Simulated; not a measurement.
# ClBa2O6Ce, PBE: a self-consistent calculation at fixed positions

Program: an electronic-structure code (development build), plane waves with its own PAW datasets. The cell is a known structure type with other elements put in, then strained and with its atoms displaced. It was generated, and needn't be a real material.

## Input

Lengths are in Å, energies in eV and positions fractional. Keys for the starting density, mixing and convergence are left out.

```yaml
crystal:
  lattice:
    - [-0.08177, 4.323038, 4.206936]
    - [4.430401, -0.123014, 4.24818]
    - [4.364119, 4.298, -0.056733]
  atoms:
    - { symbol: Cl, position: [0.993242, 0.995955, 0.005443] }
    - { symbol: Ba, position: [0.261434, 0.241239, 0.229513] }
    - { symbol: Ba, position: [0.750134, 0.747366, 0.759757] }
    - { symbol: O, position: [0.773093, 0.233323, 0.25304] }
    - { symbol: O, position: [0.257622, 0.774773, 0.228671] }
    - { symbol: O, position: [0.218195, 0.777991, 0.75323] }
    - { symbol: O, position: [0.771002, 0.22388, 0.75385] }
    - { symbol: O, position: [0.20206, 0.214246, 0.781729] }
    - { symbol: O, position: [0.784063, 0.763461, 0.237903] }
    - { symbol: Ce, position: [0.513288, 0.514358, 0.489201] }
kpoints:
  mp_grid: { grid: [4, 4, 4], shift: [0.0, 0.0, 0.0] }
magnetization:
  spin_polarized: false
scf:
  occupations: { method: fermi_dirac }
  lower_state_search: "off"
hamiltonian:
  pseudopotentials: { kind: paw }
  xc: pbe
basis:
  ecutwfc: 420
```

## Result

- Free energy: -22961.0590 eV per cell, -2296.1059 eV per atom (its zero depends on the PAW datasets)
- Energy extrapolated to zero smearing: -22960.9588 eV per cell
- Valence electrons: 75
- k-points at the start of the run: 36
- Spin: not polarised

Electrons near each atom are the smooth valence density's integral over a sphere (radii in Å: Cl 1.28, Ba 1.40, O 0.95, Ce 1.40). The spheres may overlap, only waves up to 11 Å⁻¹ are summed, and the values aren't ionic charges.

| Atom | Electrons |
|---|---|
| Cl 1 | 6.34 |
| Ba 2 | 7.32 |
| Ba 3 | 7.32 |
| O 4 | 5.53 |
| O 5 | 5.55 |
| O 6 | 5.53 |
| O 7 | 5.54 |
| O 8 | 5.58 |
| O 9 | 5.63 |
| Ce 10 | 9.50 |

Long-wave Fourier components of the smooth valence density, as its integral over the cell times exp(-iG·r), in electrons:

| h k l | d, Å | Re | Im |
|---|---|---|---|
| 0 1 0 | 5.114 | 2.27 | 0.95 |
| 1 0 0 | 5.048 | 1.73 | 1.05 |
| 0 0 1 | 5.016 | 0.61 | -0.76 |
| 1 1 1 | 4.927 | -1.74 | 1.13 |
| 0 1 1 | 4.436 | 11.4 | 0.30 |
| 1 0 1 | 4.369 | 11.1 | 0.21 |
| 1 1 0 | 4.255 | 12.0 | -3.03 |
| 1 -1 0 | 3.167 | 7.06 | -0.39 |
| 0 1 -1 | 3.084 | 6.62 | -1.39 |
| 1 0 -1 | 3.077 | 6.66 | -3.60 |
| 1 2 1 | 3.064 | 6.58 | -0.94 |
| 1 1 2 | 3.062 | 5.70 | 0.39 |
| 2 1 1 | 3.014 | 6.73 | -0.31 |
| 0 2 1 | 2.689 | -0.70 | 0.87 |

This state isn't known to be the ground state.
